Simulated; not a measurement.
# Rb2Na2S3Ag3I, a composed functional: a self-consistent calculation at fixed positions

Program: an electronic-structure code (development build), plane waves with its own PAW datasets. The cell is a stack of two films. It was generated, and needn't be a real material.

## Input

Lengths are in Å, energies in eV and positions fractional. Keys for the starting density, mixing and convergence are left out.

```yaml
crystal:
  lattice:
    - [4.69028, 0.037885, 0.056753]
    - [0.037885, 5.036406, -0.053686]
    - [0.152797, -0.14454, 12.688011]
  atoms:
    - { symbol: Rb, position: [0.164623, 0.30996, 0.418991] }
    - { symbol: Rb, position: [0.666029, 0.777019, 0.252213] }
    - { symbol: Na, position: [0.705637, 0.33563, 0.058389] }
    - { symbol: Na, position: [0.179541, 0.816859, 0.046723] }
    - { symbol: S, position: [0.179853, 0.313976, 0.179194] }
    - { symbol: S, position: [0.668588, 0.835339, 0.509273] }
    - { symbol: Ag, position: [0.117701, 0.399825, 0.707169] }
    - { symbol: Ag, position: [0.637065, 0.523506, 0.855688] }
    - { symbol: Ag, position: [0.992269, 0.016854, 0.882196] }
    - { symbol: I, position: [0.586837, 0.991094, 0.692603] }
    - { symbol: S, position: [0.118334, 0.512615, 0.889038] }
kpoints:
  mp_grid: { grid: [4, 4, 2], shift: [0.0, 0.0, 0.0] }
magnetization:
  spin_polarized: false
scf:
  occupations: { method: fermi_dirac, width: 0.0219 }
  lower_state_search: "off"
hamiltonian:
  pseudopotentials: { kind: paw }
  xc: { exchange: { slater: 0.23, rpbe: 0.77 }, correlation: lda }
basis:
  ecutwfc: 420
```

## Result

- Free energy: -42636.7735 eV per cell, -3876.0703 eV per atom (its zero depends on the PAW datasets)
- Energy extrapolated to zero smearing: -42636.7713 eV per cell
- Valence electrons: 128
- k-points at the start of the run: 20
- Spin: not polarised

Electrons near each atom are the smooth valence density's integral over a sphere (radii in Å: Rb 1.40, Na 1.40, S 1.32, Ag 1.40, I 1.40). The spheres may overlap, only waves up to 11 Å⁻¹ are summed, and the values aren't ionic charges.

| Atom | Electrons |
|---|---|
| Rb 1 | 7.48 |
| Rb 2 | 7.48 |
| Na 3 | 8.34 |
| Na 4 | 8.42 |
| S 5 | 5.31 |
| S 6 | 5.30 |
| Ag 7 | 18.00 |
| Ag 8 | 18.19 |
| Ag 9 | 18.08 |
| I 10 | 15.11 |
| S 11 | 5.60 |

Long-wave Fourier components of the smooth valence density, as its integral over the cell times exp(-iG·r), in electrons:

| h k l | d, Å | Re | Im |
|---|---|---|---|
| 0 0 1 | 12.683 | 24.5 | 40.8 |
| 0 0 2 | 6.341 | -16.1 | 12.0 |
| 0 1 0 | 5.035 | -5.30 | -7.43 |
| 0 1 -1 | 4.716 | -10.7 | 4.41 |
| 1 0 0 | 4.689 | 9.99 | 6.32 |
| 0 1 1 | 4.644 | 1.90 | 0.51 |
| 1 0 1 | 4.433 | 5.15 | 9.82 |
| 1 0 -1 | 4.363 | 14.6 | 0.73 |
| 0 0 3 | 4.228 | -3.15 | -5.26 |
| 0 1 -2 | 3.987 | 9.65 | 9.85 |
| 0 1 2 | 3.901 | 2.22 | -0.07 |
| 1 0 2 | 3.815 | -2.45 | 8.80 |
| 1 0 -2 | 3.727 | 12.4 | -10.9 |
| 1 1 0 | 3.459 | -7.03 | -7.42 |

This state isn't known to be the ground state.
